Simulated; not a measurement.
# Rh4Y2, r2SCAN with spin-orbit coupling: a self-consistent calculation at fixed positions

Program: an electronic-structure code (development build), plane waves with its own PAW datasets. The cell is a known structure type with other elements put in, then strained and with its atoms displaced. It was generated, and needn't be a real material.

## Input

Lengths are in Å, energies in eV and positions fractional. Keys for the starting density, mixing and convergence are left out.

```yaml
crystal:
  lattice:
    - [-0.049055, 3.845541, 3.742868]
    - [3.617939, 0.088911, 3.604902]
    - [3.731161, 3.820797, -0.024311]
  atoms:
    - { symbol: Rh, position: [0.586398, 0.602947, 0.656237] }
    - { symbol: Rh, position: [0.131242, 0.594002, 0.613703] }
    - { symbol: Rh, position: [0.573227, 0.680215, 0.133123] }
    - { symbol: Rh, position: [0.584757, 0.101464, 0.670832] }
    - { symbol: "Y", position: [0.031224, 0.006286, 0.9904] }
    - { symbol: "Y", position: [0.244963, 0.206843, 0.266453] }
kpoints:
  mp_grid: { grid: [4, 4, 4], shift: [0.0, 0.0, 0.0] }
magnetization:
  noncollinear: true
  spin_orbit: true
scf:
  occupations: { method: fermi_dirac }
hamiltonian:
  pseudopotentials: { kind: paw_fr }
  xc: r2scan
basis:
  ecutwfc: 500
```

## Result

- Free energy: -33346.6947 eV per cell, -5557.7825 eV per atom (its zero depends on the PAW datasets)
- Energy extrapolated to zero smearing: -33346.6190 eV per cell
- Valence electrons: 90
- k-points at the start of the run: 36
- Spin: spinor wavefunctions, with every site's spin moment under 0.01 μB

Electrons near each atom are the smooth valence density's integral over a sphere (radii in Å: Rh 1.40, Y 1.40). The spheres may overlap, only waves up to 11 Å⁻¹ are summed, and the values aren't ionic charges.

| Atom | Electrons |
|---|---|
| Rh 1 | 16.49 |
| Rh 2 | 16.55 |
| Rh 3 | 16.66 |
| Rh 4 | 16.68 |
| Y 5 | 9.06 |
| Y 6 | 9.08 |

Long-wave Fourier components of the smooth valence density, as its integral over the cell times exp(-iG·r), in electrons:

| h k l | d, Å | Re | Im |
|---|---|---|---|
| 1 0 0 | 4.382 | -18.8 | 1.04 |
| 0 0 1 | 4.343 | -8.53 | 15.1 |
| 1 1 1 | 4.302 | -12.3 | -13.7 |
| 0 1 0 | 4.168 | -7.51 | 12.4 |
| 1 0 1 | 3.787 | -3.74 | -0.87 |
| 0 1 1 | 3.696 | 9.23 | -1.62 |
| 1 1 0 | 3.682 | -2.32 | -3.69 |
| 2 1 1 | 2.682 | 8.65 | -0.59 |
| 1 1 2 | 2.669 | 8.38 | 2.38 |
| 1 0 -1 | 2.668 | 7.16 | 5.96 |
| 1 -1 0 | 2.621 | 6.71 | 6.31 |
| 0 1 -1 | 2.600 | 8.97 | 4.19 |
| 1 2 1 | 2.553 | 7.00 | -4.31 |
| 2 1 2 | 2.294 | 18.5 | -12.3 |

This state isn't known to be the ground state.
